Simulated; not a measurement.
# O4AgLa2, a composed functional: a self-consistent calculation at fixed positions

Program: an electronic-structure code (development build), plane waves with its own PAW datasets. The cell is a known structure type with other elements put in, at an estimated volume. It was generated, and needn't be a real material.

## Input

Lengths are in Å, energies in eV and positions fractional. Keys for the starting density, mixing and convergence are left out.

```yaml
crystal:
  lattice:
    - [-2.70293, 2.725098, 0.0]
    - [2.70293, 0.0, 6.635152]
    - [2.70293, 2.725098, 0.0]
  atoms:
    - { symbol: O, position: [0.0, 0.0, 0.5] }
    - { symbol: O, position: [0.5, 0.0, 0.0] }
    - { symbol: O, position: [0.182, 0.364, 0.818] }
    - { symbol: O, position: [0.818, 0.636, 0.182] }
    - { symbol: Ag, position: [0.0, 0.0, 0.0] }
    - { symbol: La, position: [0.362, 0.724, 0.638] }
    - { symbol: La, position: [0.638, 0.276, 0.362] }
kpoints:
  mp_grid: { grid: [3, 2, 3], shift: [0, 0, 0] }
magnetization:
  spin_polarized: false
scf:
  occupations: { method: methfessel_paxton, width: 0.1702 }
hamiltonian:
  pseudopotentials: { kind: paw }
  xc:
    exchange: pbe
    correlation: pbe
    exx: { coeff: 0.131, omega: 0.315 }
basis:
  ecutwfc: 420
```

## Result

The hybrid ran on the mesh above. Its free energy and density were then corrected to a 5×3×5 mesh, by adding the change that a PBE run showed between the two meshes.

- Free energy: -22370.9282 eV per cell, -3195.8469 eV per atom (its zero depends on the PAW datasets)
- Valence electrons: 65
- k-points at the start of the run: 8
- Spin: not polarised

Electrons near each atom are the smooth valence density's integral over a sphere (radii in Å: O 0.95, Ag 1.40, La 1.40). The spheres may overlap, only waves up to 11 Å⁻¹ are summed, and the values aren't ionic charges.

| Atom | Electrons |
|---|---|
| O 1 | 5.83 |
| O 2 | 5.83 |
| O 3 | 5.62 |
| O 4 | 5.62 |
| Ag 5 | 19.25 |
| La 6 | 8.14 |
| La 7 | 8.14 |

Long-wave Fourier components of the smooth valence density, as its integral over the cell times exp(-iG·r), in electrons:

| h k l | d, Å | Re | Im |
|---|---|---|---|
| 0 1 0 | 6.635 | 18.4 | 0.00 |
| 0 0 1 | 3.687 | 11.5 | 0.00 |
| 0 1 1 | 3.687 | 11.5 | 0.00 |
| 1 0 0 | 3.687 | 11.5 | 0.00 |
| 1 -1 0 | 3.687 | 11.5 | 0.00 |
| 0 2 0 | 3.318 | 12.9 | 0.00 |
| 0 1 -1 | 2.899 | 10.2 | 0.00 |
| 0 2 1 | 2.899 | 10.2 | 0.00 |
| 1 1 0 | 2.899 | 10.2 | 0.00 |
| 1 -2 0 | 2.899 | 10.2 | 0.00 |
| 1 0 1 | 2.725 | 18.6 | 0.00 |
| 1 -1 -1 | 2.703 | 18.4 | 0.00 |
| 1 1 1 | 2.521 | -3.19 | 0.00 |
| 1 -1 1 | 2.521 | -3.19 | 0.00 |

This state isn't known to be the ground state.
